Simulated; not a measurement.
# Bi2Se2Te, PBE: a self-consistent calculation at fixed positions

Program: an electronic-structure code (development build), plane waves with its own PAW datasets. The cell matches entry 9004849 of the Crystallography Open Database, at 1.034 times its volume per atom.

## Input

Lengths are in Å, energies in eV and positions fractional. Keys for the starting density, mixing and convergence are left out.

```yaml
crystal:
  lattice:
    - [2.11518733, 1.22120591, 9.82232723]
    - [-2.11518733, 1.22120591, 9.82232723]
    - [0.0, -2.44241182, 9.82232723]
  atoms:
    - { symbol: Bi, position: [0.39806, 0.39806, 0.39806] }
    - { symbol: Bi, position: [0.60194, 0.60194, 0.60194] }
    - { symbol: Se, position: [0.2116, 0.2116, 0.2116] }
    - { symbol: Se, position: [0.7884, 0.7884, 0.7884] }
    - { symbol: Te, position: [0.0, 0.0, 0.0] }
kpoints:
  mp_grid: { grid: [5, 5, 5], shift: [0.5, 0.5, 0.5] }
magnetization:
  spin_polarized: false
scf:
  occupations: { method: fermi_dirac, width: 0.0123 }
  lower_state_search: "off"
hamiltonian:
  pseudopotentials: { kind: paw }
  xc: pbe
basis:
  ecutwfc: 420
```

## Result

- Free energy: -42712.3946 eV per cell, -8542.4789 eV per atom (its zero depends on the PAW datasets)
- Energy extrapolated to zero smearing: -42712.3946 eV per cell
- Valence electrons: 78
- k-points at the start of the run: 19
- Spin: not polarised

Electrons near each atom are the smooth valence density's integral over a sphere (radii in Å: Bi 1.40, Se 1.40, Te 1.40). The spheres may overlap, only waves up to 11 Å⁻¹ are summed, and the values aren't ionic charges.

| Atom | Electrons |
|---|---|
| Bi 1 | 12.67 |
| Bi 2 | 12.67 |
| Se 3 | 14.82 |
| Se 4 | 14.82 |
| Te 5 | 14.21 |

Long-wave Fourier components of the smooth valence density, as its integral over the cell times exp(-iG·r), in electrons:

| h k l | d, Å | Re | Im |
|---|---|---|---|
| 1 1 1 | 9.822 | 4.25 | 0.00 |
| 2 2 2 | 4.911 | -7.89 | 0.00 |
| 0 0 1 | 3.636 | 1.67 | 0.00 |
| 0 1 0 | 3.636 | 1.67 | 0.00 |
| 1 0 0 | 3.636 | 1.67 | 0.00 |
| 1 1 0 | 3.555 | -5.30 | 0.00 |
| 0 1 1 | 3.555 | -5.30 | 0.00 |
| 1 0 1 | 3.555 | -5.30 | 0.00 |
| 1 1 2 | 3.280 | 8.88 | 0.00 |
| 1 2 1 | 3.280 | 8.88 | 0.00 |
| 2 1 1 | 3.280 | 8.88 | 0.00 |
| 3 3 3 | 3.274 | 14.2 | 0.00 |
| 1 2 2 | 3.111 | 46.7 | 0.00 |
| 2 1 2 | 3.111 | 46.7 | 0.00 |

This state isn't known to be the ground state.
